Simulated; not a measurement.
# Sr2N4H8, PBE: a self-consistent calculation at fixed positions

Program: an electronic-structure code (development build), plane waves with its own PAW datasets. The cell is a slab in vacuum. It was generated, and needn't be a real material.

## Input

Lengths are in Å, energies in eV and positions fractional. Keys for the starting density, mixing and convergence are left out.

```yaml
crystal:
  lattice:
    - [5.621376, 0.0, 0.0]
    - [2.791644, 6.284389, 0.0]
    - [0.0, 0.0, 22.74605757]
  atoms:
    - { symbol: Sr, position: [0.012202, 0.971578, 0.39832713] }
    - { symbol: Sr, position: [0.913843, 0.182034, 0.57038852] }
    - { symbol: "N", position: [0.402748, 0.191167, 0.56873545] }
    - { symbol: "N", position: [0.098622, 0.797528, 0.51680224] }
    - { symbol: "N", position: [0.512134, 0.971835, 0.39894988] }
    - { symbol: "N", position: [0.817619, 0.36268, 0.45509425] }
    - { symbol: H, position: [0.923936, 0.463258, 0.47067314] }
    - { symbol: H, position: [0.51307, 0.992285, 0.4487098] }
    - { symbol: H, position: [0.613067, 0.450708, 0.47009089] }
    - { symbol: H, position: [0.640494, 0.724119, 0.60167287] }
    - { symbol: H, position: [0.998779, 0.695716, 0.50204546] }
    - { symbol: H, position: [0.488619, 0.036607, 0.59545865] }
    - { symbol: H, position: [0.313484, 0.692715, 0.50107019] }
    - { symbol: H, position: [0.414075, 0.170663, 0.51963373] }
kpoints:
  mp_grid: { grid: [4, 3, 1], shift: [0.5, 0.0, 0.0] }
magnetization:
  spin_polarized: false
scf:
  occupations: { method: fermi_dirac }
hamiltonian:
  pseudopotentials: { kind: paw }
  xc: pbe
basis:
  ecutwfc: 420
efield:
  axis: 3
  dipole_correction: true
```

## Result

- Free energy: -8749.5789 eV per cell, -624.9699 eV per atom (its zero depends on the PAW datasets)
- Energy extrapolated to zero smearing: -8749.4085 eV per cell
- Valence electrons: 48
- k-points at the start of the run: 6
- Spin: not polarised

Electrons near each atom are the smooth valence density's integral over a sphere (radii in Å: Sr 1.40, N 1.02, H 0.66). The spheres may overlap, only waves up to 11 Å⁻¹ are summed, and the values aren't ionic charges.

| Atom | Electrons |
|---|---|
| Sr 1 | 7.93 |
| Sr 2 | 7.93 |
| N 3 | 4.92 |
| N 4 | 4.88 |
| N 5 | 4.61 |
| N 6 | 4.93 |
| H 7 | 0.78 |
| H 8 | 0.79 |
| H 9 | 0.81 |
| H 10 | 0.49 |
| H 11 | 0.82 |
| H 12 | 0.76 |
| H 13 | 0.73 |
| H 14 | 0.79 |

Long-wave Fourier components of the smooth valence density, as its integral over the cell times exp(-iG·r), in electrons:

| h k l | d, Å | Re | Im |
|---|---|---|---|
| 0 0 1 | 22.746 | -42.6 | -2.73 |
| 0 0 2 | 11.373 | 28.4 | 3.43 |
| 0 0 3 | 7.582 | -10.9 | -1.33 |
| 0 1 0 | 6.284 | 15.3 | -7.16 |
| 0 1 1 | 6.057 | -8.23 | 2.65 |
| 0 1 -1 | 6.057 | -16.4 | 10.3 |
| 0 0 4 | 5.686 | -3.85 | -2.57 |
| 0 1 2 | 5.500 | -2.16 | 0.66 |
| 0 1 -2 | 5.500 | 11.5 | -9.68 |
| 1 0 0 | 5.137 | 8.04 | 2.87 |
| 1 1 0 | 5.126 | 7.75 | -2.90 |
| 1 0 1 | 5.011 | -6.64 | -3.62 |
| 1 0 -1 | 5.011 | -8.40 | -1.30 |
| 1 1 1 | 5.000 | -7.93 | 1.16 |

This state isn't known to be the ground state.
